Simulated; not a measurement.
# Al3Ce, PBE: a self-consistent calculation at fixed positions

Program: an electronic-structure code (development build), plane waves with its own PAW datasets. The cell is a known structure type with other elements put in, at an estimated volume. It was generated, and needn't be a real material.

## Input

Lengths are in Å, energies in eV and positions fractional. Keys for the starting density, mixing and convergence are left out.

```yaml
crystal:
  lattice:
    - [0.0, 3.694636, 3.694636]
    - [3.694636, 0.0, 3.694636]
    - [3.694636, 3.694636, 0.0]
  atoms:
    - { symbol: Al, position: [0.25, 0.25, 0.25] }
    - { symbol: Al, position: [0.75, 0.75, 0.75] }
    - { symbol: Al, position: [0.5, 0.5, 0.5] }
    - { symbol: Ce, position: [0.0, 0.0, 0.0] }
kpoints:
  mp_grid: { grid: [4, 4, 4], shift: [0.0, 0.0, 0.0] }
magnetization:
  spin_polarized: false
scf:
  occupations: { method: fermi_dirac }
  lower_state_search: "off"
hamiltonian:
  pseudopotentials: { kind: paw }
  xc: pbe
basis:
  ecutwfc: 420
```

## Result

- Free energy: -8188.0435 eV per cell, -2047.0109 eV per atom (its zero depends on the PAW datasets)
- Energy extrapolated to zero smearing: -8187.9081 eV per cell
- Valence electrons: 21
- k-points at the start of the run: 8
- Spin: not polarised

Electrons near each atom are the smooth valence density's integral over a sphere (radii in Å: Al 1.40, Ce 1.40). The spheres may overlap, only waves up to 11 Å⁻¹ are summed, and the values aren't ionic charges.

| Atom | Electrons |
|---|---|
| Al 1 | 1.84 |
| Al 2 | 1.84 |
| Al 3 | 1.69 |
| Ce 4 | 9.34 |

Long-wave Fourier components of the smooth valence density, as its integral over the cell times exp(-iG·r), in electrons:

| h k l | d, Å | Re | Im |
|---|---|---|---|
| 0 1 0 | 4.266 | 5.84 | 0.00 |
| 1 0 0 | 4.266 | 5.84 | 0.00 |
| 0 0 1 | 4.266 | 5.84 | 0.00 |
| 1 1 1 | 4.266 | 5.84 | 0.00 |
| 1 1 0 | 3.695 | 5.11 | 0.00 |
| 0 1 1 | 3.695 | 5.11 | 0.00 |
| 1 0 1 | 3.695 | 5.11 | 0.00 |
| 0 1 -1 | 2.612 | 3.99 | 0.00 |
| 1 0 -1 | 2.612 | 3.99 | 0.00 |
| 1 2 1 | 2.612 | 3.99 | 0.00 |
| 1 -1 0 | 2.612 | 3.99 | 0.00 |
| 2 1 1 | 2.612 | 3.99 | 0.00 |
| 1 1 2 | 2.612 | 3.99 | 0.00 |
| 0 2 1 | 2.228 | 2.46 | 0.00 |

This state isn't known to be the ground state.
